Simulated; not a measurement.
# Si7Ga7, a composed functional: a self-consistent calculation at fixed positions

Program: an electronic-structure code (development build), plane waves with its own PAW datasets. The cell is a known structure type with other elements put in, then strained and with its atoms displaced. It was generated, and needn't be a real material.

## Input

Lengths are in Å, energies in eV and positions fractional. Keys for the starting density, mixing and convergence are left out.

```yaml
crystal:
  lattice:
    - [3.458194, 0.012417, 0.032763]
    - [-1.718343, 3.118864, -0.03005]
    - [-1.53794, 0.945125, 20.46574]
  atoms:
    - { symbol: Si, position: [0.040097, 0.054992, 0.999492] }
    - { symbol: Si, position: [0.193306, 0.898707, 0.578192] }
    - { symbol: Si, position: [0.175152, 0.635604, 0.8583] }
    - { symbol: Si, position: [0.384993, 0.564289, 0.275942] }
    - { symbol: Si, position: [0.521165, 0.381001, 0.704687] }
    - { symbol: Si, position: [0.70515, 0.254955, 0.143797] }
    - { symbol: Si, position: [0.853587, 0.259223, 0.4316] }
    - { symbol: Ga, position: [0.99271, 0.898324, 0.116125] }
    - { symbol: Ga, position: [0.221674, 0.773513, 0.683751] }
    - { symbol: Ga, position: [0.302894, 0.768344, 0.959785] }
    - { symbol: Ga, position: [0.47002, 0.543243, 0.398087] }
    - { symbol: Ga, position: [0.572821, 0.458652, 0.81263] }
    - { symbol: Ga, position: [0.700085, 0.241962, 0.24832] }
    - { symbol: Ga, position: [0.749082, 0.097377, 0.539983] }
kpoints:
  mp_grid: { grid: [6, 6, 1], shift: [0.5, 0.5, 0.0] }
magnetization:
  spin_polarized: false
scf:
  occupations: { method: fermi_dirac }
  lower_state_search: "off"
hamiltonian:
  pseudopotentials: { kind: paw }
  xc: { exchange: { rpbe: 0.19, slater: 0.81 }, correlation: lda }
basis:
  ecutwfc: 420
```

## Result

- Free energy: -30405.4070 eV per cell, -2171.8148 eV per atom (its zero depends on the PAW datasets)
- Energy extrapolated to zero smearing: -30405.2896 eV per cell
- Valence electrons: 119
- k-points at the start of the run: 18
- Spin: not polarised

Electrons near each atom are the smooth valence density's integral over a sphere (radii in Å: Si 1.40, Ga 1.40). The spheres may overlap, only waves up to 11 Å⁻¹ are summed, and the values aren't ionic charges.

| Atom | Electrons |
|---|---|
| Si 1 | 3.94 |
| Si 2 | 4.32 |
| Si 3 | 4.12 |
| Si 4 | 4.03 |
| Si 5 | 4.35 |
| Si 6 | 4.28 |
| Si 7 | 4.11 |
| Ga 8 | 12.97 |
| Ga 9 | 13.24 |
| Ga 10 | 13.05 |
| Ga 11 | 12.87 |
| Ga 12 | 12.89 |
| Ga 13 | 13.17 |
| Ga 14 | 13.05 |

Long-wave Fourier components of the smooth valence density, as its integral over the cell times exp(-iG·r), in electrons:

| h k l | d, Å | Re | Im |
|---|---|---|---|
| 0 0 1 | 20.483 | -0.81 | 1.02 |
| 0 0 2 | 10.242 | -2.97 | -2.09 |
| 0 0 3 | 6.828 | -2.79 | 0.00 |
| 0 0 4 | 5.121 | 1.45 | 5.31 |
| 0 0 5 | 4.097 | 2.56 | 4.60 |
| 0 0 6 | 3.414 | -4.57 | 3.55 |
| 0 1 0 | 3.122 | -0.80 | 7.90 |
| 0 1 1 | 3.106 | -10.0 | 6.78 |
| 0 1 -1 | 3.067 | 15.1 | 16.4 |
| 1 0 0 | 3.033 | -12.0 | 1.97 |
| 0 1 2 | 3.022 | 17.4 | -18.6 |
| 1 0 -1 | 3.017 | -5.97 | -5.80 |
| 1 -1 -1 | 3.010 | -2.44 | -7.27 |
| 1 -1 0 | 3.008 | -10.2 | -3.29 |

This state isn't known to be the ground state.
